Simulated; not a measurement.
# Ca2NiBrO2, a composed functional: a self-consistent calculation at fixed positions

Program: an electronic-structure code (development build), plane waves with its own PAW datasets. The cell is a known structure type with other elements put in, at an estimated volume. It was generated, and needn't be a real material.

## Input

Lengths are in Å, energies in eV and positions fractional. Keys for the starting density, mixing and convergence are left out.

```yaml
crystal:
  lattice:
    - [3.984746, 0.0, 0.0]
    - [-1.992373, 3.450896, 0.0]
    - [-1.992373, 1.150299, 9.127089]
  atoms:
    - { symbol: Ca, position: [0.7475, 0.2525, 0.2425] }
    - { symbol: Ca, position: [0.2525, 0.7475, 0.7575] }
    - { symbol: Ni, position: [0.5, 0.5, 0.5], spin: 2.0 }
    - { symbol: Br, position: [0.0, 0.0, 0.0] }
    - { symbol: O, position: [0.439, 0.561, 0.317] }
    - { symbol: O, position: [0.561, 0.439, 0.683] }
kpoints:
  mp_grid: { grid: [5, 5, 2], shift: [0, 0, 0] }
magnetization:
  spin_polarized: true
scf:
  occupations: { method: fermi_dirac }
hamiltonian:
  pseudopotentials: { kind: paw }
  xc:
    exchange: pbe
    correlation: pbe
    exx: { coeff: 0.384, omega: 0.137 }
basis:
  ecutwfc: 420
```

## Result

- Free energy: -13401.5678 eV per cell, -2233.5946 eV per atom (its zero depends on the PAW datasets)
- Energy extrapolated to zero smearing: -13401.5678 eV per cell
- Valence electrons: 57
- k-points at the start of the run: 18
- Spin: collinear
- Total spin moment of the cell: about 1.0 μB

Electrons near each atom are the smooth valence density's integral over a sphere (radii in Å: Ca 1.40, Ni 1.38, Br 1.40, O 0.95). The spheres may overlap, only waves up to 11 Å⁻¹ are summed, and the values aren't ionic charges. The spin moments are the program's own, from other spheres that don't overlap.

| Atom | Electrons | Spin moment, μB |
|---|---|---|
| Ca 1 | 8.36 | 0.00 |
| Ca 2 | 8.36 | 0.00 |
| Ni 3 | 18.89 | 0.92 |
| Br 4 | 6.15 | 0.00 |
| O 5 | 5.82 | 0.04 |
| O 6 | 5.82 | 0.04 |

Long-wave Fourier components of the smooth valence density, as its integral over the cell times exp(-iG·r), in electrons:

| h k l | d, Å | Re | Im |
|---|---|---|---|
| 0 0 1 | 9.127 | -15.0 | 0.00 |
| 0 0 2 | 4.564 | -1.29 | 0.00 |
| 0 1 0 | 3.424 | -20.2 | 0.00 |
| 1 -1 -1 | 3.424 | -20.1 | 0.00 |
| 1 0 0 | 3.424 | -20.2 | 0.00 |
| 0 1 1 | 3.346 | 12.6 | 0.00 |
| 1 -1 0 | 3.346 | 12.5 | 0.00 |
| 1 0 -1 | 3.346 | 12.6 | 0.00 |
| 0 1 -1 | 3.082 | 28.5 | 0.00 |
| 1 0 1 | 3.082 | 28.5 | 0.00 |
| 1 -1 -2 | 3.082 | 28.4 | 0.00 |
| 0 0 3 | 3.042 | -3.53 | 0.00 |
| 0 1 2 | 2.920 | -8.36 | 0.00 |
| 1 0 -2 | 2.920 | -8.36 | 0.00 |

This state isn't known to be the ground state.
